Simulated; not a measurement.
# Te2Au2Lu7, r2SCAN with spin-orbit coupling: a self-consistent calculation at fixed positions

Program: an electronic-structure code (development build), plane waves with its own PAW datasets. The cell is a known structure type with other elements put in, at an estimated volume. It was generated, and needn't be a real material.

## Input

Lengths are in Å, energies in eV and positions fractional. Keys for the starting density, mixing and convergence are left out.

```yaml
crystal:
  lattice:
    - [-1.931315, 7.633371, 4.744419]
    - [3.862629, 0.0, 0.0]
    - [1.931315, 7.633371, -4.744419]
  atoms:
    - { symbol: Te, position: [0.3389, 0.3389, 0.6611] }
    - { symbol: Au, position: [0.3048, 0.0684, 0.168] }
    - { symbol: Au, position: [0.832, 0.0684, 0.6952] }
    - { symbol: Te, position: [0.7335, 0.2335, 0.2665] }
    - { symbol: Lu, position: [0.0855, 0.7312, 0.6231] }
    - { symbol: Lu, position: [0.3769, 0.7312, 0.9145] }
    - { symbol: Lu, position: [0.0, 0.0, 0.0] }
    - { symbol: Lu, position: [0.716, 0.5823, 0.5514] }
    - { symbol: Lu, position: [0.4486, 0.5823, 0.284] }
    - { symbol: Lu, position: [0.6907, 0.376, 0.9387] }
    - { symbol: Lu, position: [0.0613, 0.376, 0.3093] }
kpoints:
  mp_grid: { grid: [3, 5, 3], shift: [0.5, 0.5, 0.5] }
magnetization:
  noncollinear: true
  spin_orbit: true
scf:
  occupations: { method: fermi_dirac }
hamiltonian:
  pseudopotentials: { kind: paw_fr }
  xc: r2scan
basis:
  ecutwfc: 500
```

## Result

- Free energy: -143285.9880 eV per cell, -13025.9989 eV per atom (its zero depends on the PAW datasets)
- Energy extrapolated to zero smearing: -143285.8727 eV per cell
- Valence electrons: 245
- k-points at the start of the run: 16
- Spin: spinor wavefunctions, with every site's spin moment under 0.01 μB

Electrons near each atom are the smooth valence density's integral over a sphere (radii in Å: Te 1.40, Au 1.40, Lu 1.40). The spheres may overlap, only waves up to 11 Å⁻¹ are summed, and the values aren't ionic charges.

| Atom | Electrons |
|---|---|
| Te 1 | 14.31 |
| Au 2 | 18.15 |
| Au 3 | 18.15 |
| Te 4 | 14.30 |
| Lu 5 | 22.84 |
| Lu 6 | 22.84 |
| Lu 7 | 22.74 |
| Lu 8 | 22.89 |
| Lu 9 | 22.89 |
| Lu 10 | 22.90 |
| Lu 11 | 22.90 |

Long-wave Fourier components of the smooth valence density, as its integral over the cell times exp(-iG·r), in electrons:

| h k l | d, Å | Re | Im |
|---|---|---|---|
| 0 0 1 | 8.059 | 6.31 | -1.00 |
| 1 0 0 | 8.059 | 6.31 | 1.00 |
| 1 0 1 | 7.633 | -31.4 | 0.00 |
| 1 0 -1 | 4.744 | 4.64 | -18.8 |
| 1 0 2 | 4.485 | 2.86 | 1.07 |
| 2 0 1 | 4.485 | 2.86 | -1.07 |
| 0 0 2 | 4.029 | -7.86 | -8.45 |
| 2 0 0 | 4.029 | -7.86 | 8.45 |
| 2 0 2 | 3.817 | -5.19 | 0.00 |
| 0 1 1 | 3.745 | 8.55 | 0.00 |
| 1 -1 0 | 3.745 | 8.55 | 0.00 |
| 1 -1 -1 | 3.578 | -25.4 | -1.45 |
| 0 1 0 | 3.578 | -25.4 | -1.45 |
| 0 1 2 | 3.239 | 13.1 | 2.03 |

This state isn't known to be the ground state.
